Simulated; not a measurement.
# F6Ni2, PBE +U: a self-consistent calculation at fixed positions

Program: an electronic-structure code (development build), plane waves with its own PAW datasets. The cell is a known structure type with other elements put in, at an estimated volume. It was generated, and needn't be a real material.

## Input

Lengths are in Å, energies in eV and positions fractional. Keys for the starting density, mixing and convergence are left out.

```yaml
crystal:
  lattice:
    - [2.23461451, -1.62801554, -4.07996333]
    - [0.0, 2.76476716, -4.07996333]
    - [3.20033802, 1.62801554, 4.07996333]
  symmetry: { detect: false, time_reversal: true }
  atoms:
    - { symbol: F, position: [0.917, 0.583, 0.75] }
    - { symbol: F, position: [0.25, 0.917, 0.75] }
    - { symbol: F, position: [0.583, 0.25, 0.75] }
    - { symbol: F, position: [0.083, 0.417, 0.25] }
    - { symbol: F, position: [0.75, 0.083, 0.25] }
    - { symbol: F, position: [0.417, 0.75, 0.25] }
    - { symbol: Ni, position: [0.0, 0.0, 0.0], spin: 2.0 }
    - { symbol: Ni, position: [0.5, 0.5, 0.5], spin: -2.0 }
kpoints:
  mp_grid: { grid: [5, 5, 4], shift: [0.0, 0.0, 0.0] }
magnetization:
  spin_polarized: true
scf:
  occupations: { method: fermi_dirac, width: 0.0566 }
  lower_state_search: standard
hamiltonian:
  pseudopotentials: { kind: paw }
  xc: pbe
  hubbard:
    projectors: all-electron-atomic
    sites: [{ species: Ni, l: d, u_eff: 4.85 }]
basis:
  ecutwfc: 420
```

## Result

- Free energy: -16521.2043 eV per cell, -2065.1505 eV per atom (its zero depends on the PAW datasets)
- Energy extrapolated to zero smearing: -16521.1781 eV per cell
- Valence electrons: 78
- k-points at the start of the run: 51
- Spin: collinear
- Total spin moment of the cell: about -2.0 μB

Electrons near each atom are the smooth valence density's integral over a sphere (radii in Å: F 0.96, Ni 1.38). The spheres may overlap, only waves up to 11 Å⁻¹ are summed, and the values aren't ionic charges. The spin moments are the program's own, from other spheres that don't overlap.

| Atom | Electrons | Spin moment, μB |
|---|---|---|
| F 1 | 6.61 | 0.14 |
| F 2 | 6.61 | 0.14 |
| F 3 | 6.61 | 0.14 |
| F 4 | 6.61 | 0.14 |
| F 5 | 6.61 | 0.14 |
| F 6 | 6.61 | 0.14 |
| Ni 7 | 17.45 | -1.37 |
| Ni 8 | 17.45 | -1.37 |

Long-wave Fourier components of the smooth valence density, as its integral over the cell times exp(-iG·r), in electrons:

| h k l | d, Å | Re | Im |
|---|---|---|---|
| 0 1 -1 | 3.636 | 28.5 | 0.00 |
| 1 1 0 | 3.636 | 28.5 | 0.00 |
| 1 0 -1 | 3.636 | 28.5 | 0.00 |
| 1 0 1 | 2.694 | 25.2 | 0.00 |
| 0 1 1 | 2.694 | 25.2 | 0.00 |
| 1 1 -2 | 2.694 | 25.2 | 0.00 |
| 1 -1 0 | 2.464 | 9.77 | 0.00 |
| 1 2 -1 | 2.464 | 9.77 | 0.00 |
| 2 1 -1 | 2.464 | 9.77 | 0.00 |
| 0 0 2 | 2.315 | -4.02 | 0.00 |
| 1 -1 1 | 2.175 | 22.3 | 0.00 |
| 2 1 0 | 2.175 | -22.3 | 0.00 |
| 1 2 0 | 2.175 | 22.3 | 0.00 |
| 1 -1 -1 | 2.175 | -22.3 | 0.00 |

This state isn't known to be the ground state.
